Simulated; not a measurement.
# GaMn3N, PBE: a self-consistent calculation at fixed positions

Program: an electronic-structure code (development build), plane waves with its own PAW datasets. The cell is strained, with displaced atoms. It was generated, and needn't be a real material.

## Input

Lengths are in Å, energies in eV and positions fractional. Keys for the starting density, mixing and convergence are left out.

```yaml
crystal:
  lattice:
    - [3.778057, 0.049169, -0.046592]
    - [0.049169, 3.882066, -0.011247]
    - [-0.046592, -0.011247, 3.839956]
  atoms:
    - { symbol: Ga, position: [0.967962, 0.003427, 0.002781] }
    - { symbol: Mn, position: [0.013289, 0.44661, 0.492545], spin: 4.5, spin_axis: [0.45826, 0.84235, -0.28361] }
    - { symbol: Mn, position: [0.509228, 0.012969, 0.467626], spin: 4.5, spin_axis: [-0.1024, -0.95978, 0.26143] }
    - { symbol: Mn, position: [0.464447, 0.526672, 0.028462], spin: 4.5, spin_axis: [0.58046, -0.35978, 0.73049] }
    - { symbol: "N", position: [0.503492, 0.472122, 0.539484] }
kpoints:
  mp_grid: { grid: [5, 5, 5], shift: [0.0, 0.5, 0.5] }
magnetization:
  noncollinear: true
  spin_orbit: false
scf:
  occupations: { method: fermi_dirac }
hamiltonian:
  pseudopotentials: { kind: paw }
  xc: pbe
basis:
  ecutwfc: 420
```

## Result

- Free energy: -15864.6019 eV per cell, -3172.9204 eV per atom (its zero depends on the PAW datasets)
- Energy extrapolated to zero smearing: -15864.5446 eV per cell
- Valence electrons: 63
- k-points at the start of the run: 125
- Spin: spinor wavefunctions
- Total spin moment of the cell: about (0.4, -0.2, 0.1) μB

Electrons near each atom are the smooth valence density's integral over a sphere (radii in Å: Ga 1.40, Mn 1.40, N 1.02). The spheres may overlap, only waves up to 11 Å⁻¹ are summed, and the values aren't ionic charges. The spin moments are the program's own, under a smooth weight round each atom that overlaps its neighbours', so an atom can show some of a neighbour's spin and they needn't add up to the total.

| Atom | Electrons | Spin moment (x, y, z), μB |
|---|---|---|
| Ga 1 | 12.35 | 0.00, 0.00, 0.01 |
| Mn 2 | 15.30 | 0.20, 1.53, -1.10 |
| Mn 3 | 15.26 | -1.00, -1.47, -0.54 |
| Mn 4 | 15.16 | 1.15, -0.24, 1.68 |
| N 5 | 5.30 | 0.02, 0.00, -0.01 |

Long-wave Fourier components of the smooth valence density, as the integral over the cell of the density times exp(-iG·r), in electrons:

| h k l | d, Å | Re | Im |
|---|---|---|---|
| 0 1 0 | 3.881 | -4.62 | -3.84 |
| 0 0 1 | 3.839 | -5.28 | -4.33 |
| 1 0 0 | 3.776 | -5.32 | -0.81 |
| 1 1 0 | 2.742 | 2.10 | 1.50 |
| 0 1 -1 | 2.737 | 1.58 | 6.76 |
| 1 0 -1 | 2.725 | 2.12 | -2.54 |
| 0 1 1 | 2.722 | 1.80 | 5.26 |
| 1 -1 0 | 2.673 | 1.69 | 8.69 |
| 1 0 1 | 2.660 | 1.49 | 2.06 |
| 1 1 -1 | 2.254 | 29.4 | 1.31 |
| 1 1 1 | 2.209 | 29.2 | 3.37 |
| 1 -1 -1 | 2.208 | 27.1 | 0.91 |
| 1 -1 1 | 2.180 | 28.5 | 3.15 |
| 0 2 0 | 1.940 | 28.3 | 1.30 |

This state isn't known to be the ground state.
